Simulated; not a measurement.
# Ag3O2, HSE06 with spin-orbit coupling: a self-consistent calculation at fixed positions

Program: an electronic-structure code (development build), plane waves with its own PAW datasets. The cell is a known structure type with other elements put in, at an estimated volume. It was generated, and needn't be a real material.

## Input

Lengths are in Å, energies in eV and positions fractional. Keys for the starting density, mixing and convergence are left out.

```yaml
crystal:
  lattice:
    - [0.0, 3.303009, 0.0]
    - [3.303009, 0.0, 0.0]
    - [1.651505, 1.651505, -7.34341]
  atoms:
    - { symbol: Ag, position: [0.2, 0.2, 0.6] }
    - { symbol: Ag, position: [0.8, 0.8, 0.4] }
    - { symbol: Ag, position: [0.0, 0.0, 0.0] }
    - { symbol: O, position: [0.4, 0.4, 0.2] }
    - { symbol: O, position: [0.6, 0.6, 0.8] }
kpoints:
  mp_grid: { grid: [3, 3, 1], shift: [0, 0, 0] }
magnetization:
  noncollinear: true
  spin_orbit: true
scf:
  occupations: { method: gaussian, width: 0.2565 }
hamiltonian:
  pseudopotentials: { kind: paw_fr }
  xc: hse06
basis:
  ecutwfc: 420
```

## Result

The hybrid ran on the mesh above. Its free energy and density were then corrected to a 6×6×3 mesh, by adding the change that a PBE run showed between the two meshes.

- Free energy: -23904.2065 eV per cell, -4780.8413 eV per atom (its zero depends on the PAW datasets)
- Valence electrons: 69
- k-points at the start of the run: 4
- Spin: spinor wavefunctions, with every site's spin moment under 0.01 μB

Electrons near each atom are the smooth valence density's integral over a sphere (radii in Å: Ag 1.40, O 0.95). The spheres may overlap, only waves up to 11 Å⁻¹ are summed, and the values aren't ionic charges.

| Atom | Electrons |
|---|---|
| Ag 1 | 17.90 |
| Ag 2 | 17.90 |
| Ag 3 | 17.70 |
| O 4 | 5.31 |
| O 5 | 5.31 |

Long-wave Fourier components of the smooth valence density, as its integral over the cell times exp(-iG·r), in electrons:

| h k l | d, Å | Re | Im |
|---|---|---|---|
| 0 0 1 | 7.343 | -7.27 | 0.00 |
| 0 0 2 | 3.672 | 15.1 | 0.00 |
| 0 1 1 | 3.223 | 13.9 | 0.00 |
| 0 1 0 | 3.223 | 14.0 | 0.00 |
| 1 0 0 | 3.223 | 14.0 | 0.00 |
| 1 0 1 | 3.223 | 13.9 | 0.00 |
| 0 1 2 | 2.738 | -4.67 | 0.00 |
| 0 1 -1 | 2.738 | -4.67 | 0.00 |
| 1 0 2 | 2.738 | -4.67 | 0.00 |
| 1 0 -1 | 2.738 | -4.67 | 0.00 |
| 0 0 3 | 2.448 | 11.0 | 0.00 |
| 1 1 1 | 2.336 | 37.5 | 0.00 |
| 1 -1 0 | 2.336 | 37.5 | 0.00 |
| 1 1 0 | 2.226 | -3.91 | 0.00 |

A later search on this cell and these settings reached a lower state, so the state above isn't the ground state.
